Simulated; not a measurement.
# SiY5, a composed functional: a self-consistent calculation at fixed positions

Program: an electronic-structure code (development build), plane waves with its own PAW datasets. The system is an isolated atom, molecule or cluster in a periodic box.

## Input

Lengths are in Å, energies in eV and positions fractional. Keys for the starting density, mixing and convergence are left out.

```yaml
crystal:
  lattice:
    - [15.617026, 0.0, 0.0]
    - [0.0, 15.617026, 0.0]
    - [0.0, 0.0, 15.617026]
  atoms:
    - { symbol: Si, position: [0.5, 0.5, 0.5] }
    - { symbol: "Y", position: [0.587339382, 0.412660618, 0.633109231] }
    - { symbol: "Y", position: [0.587339382, 0.412660618, 0.366890769] }
    - { symbol: "Y", position: [0.522526247, 0.633203474, 0.366890769] }
    - { symbol: "Y", position: [0.366796526, 0.477473753, 0.366890769] }
    - { symbol: "Y", position: [0.366796526, 0.477473753, 0.633109231] }
kpoints:
  mp_grid: { grid: [1, 1, 1], shift: [0.0, 0.0, 0.0] }
magnetization:
  spin_polarized: false
scf:
  occupations: { method: cold, width: 0.1796 }
  lower_state_search: "off"
hamiltonian:
  pseudopotentials: { kind: paw }
  xc:
    exchange: { pbe: { weight: 1.0, kappa: 1.13, mu: 0.1787 } }
    correlation: pbesol
basis:
  ecutwfc: 420
```

## Result

- Free energy: -19787.5581 eV per cell, -3297.9263 eV per atom (its zero depends on the PAW datasets)
- Energy extrapolated to zero smearing: -19787.5586 eV per cell
- Valence electrons: 59
- k-points at the start of the run: 1
- Spin: not polarised

Electrons near each atom are the smooth valence density's integral over a sphere (radii in Å: Si 1.40, Y 1.40). The spheres may overlap, only waves up to 11 Å⁻¹ are summed, and the values aren't ionic charges.

| Atom | Electrons |
|---|---|
| Si 1 | 3.22 |
| Y 2 | 8.72 |
| Y 3 | 8.75 |
| Y 4 | 8.74 |
| Y 5 | 8.74 |
| Y 6 | 8.69 |

Long-wave Fourier components of the smooth valence density, as its integral over the cell times exp(-iG·r), in electrons:

| h k l | d, Å | Re | Im |
|---|---|---|---|
| 0 0 1 | 15.617 | -39.4 | -7.88 |
| 0 1 0 | 15.617 | -50.0 | -6.15 |
| 1 0 0 | 15.617 | -46.6 | -3.22 |
| 0 1 1 | 11.043 | 39.2 | 9.17 |
| 0 1 -1 | 11.043 | 28.0 | -1.15 |
| 1 0 1 | 11.043 | 32.4 | 9.60 |
| 1 0 -1 | 11.043 | 30.3 | -5.45 |
| 1 1 0 | 11.043 | 41.3 | 8.47 |
| 1 -1 0 | 11.043 | 36.7 | 1.35 |
| 1 1 1 | 9.017 | -34.0 | -9.71 |
| 1 1 -1 | 9.017 | -21.9 | -1.30 |
| 1 -1 1 | 9.017 | -20.3 | -6.57 |
| 1 -1 -1 | 9.017 | -29.5 | 4.78 |
| 0 0 2 | 7.809 | -0.98 | 9.52 |

This state isn't known to be the ground state.
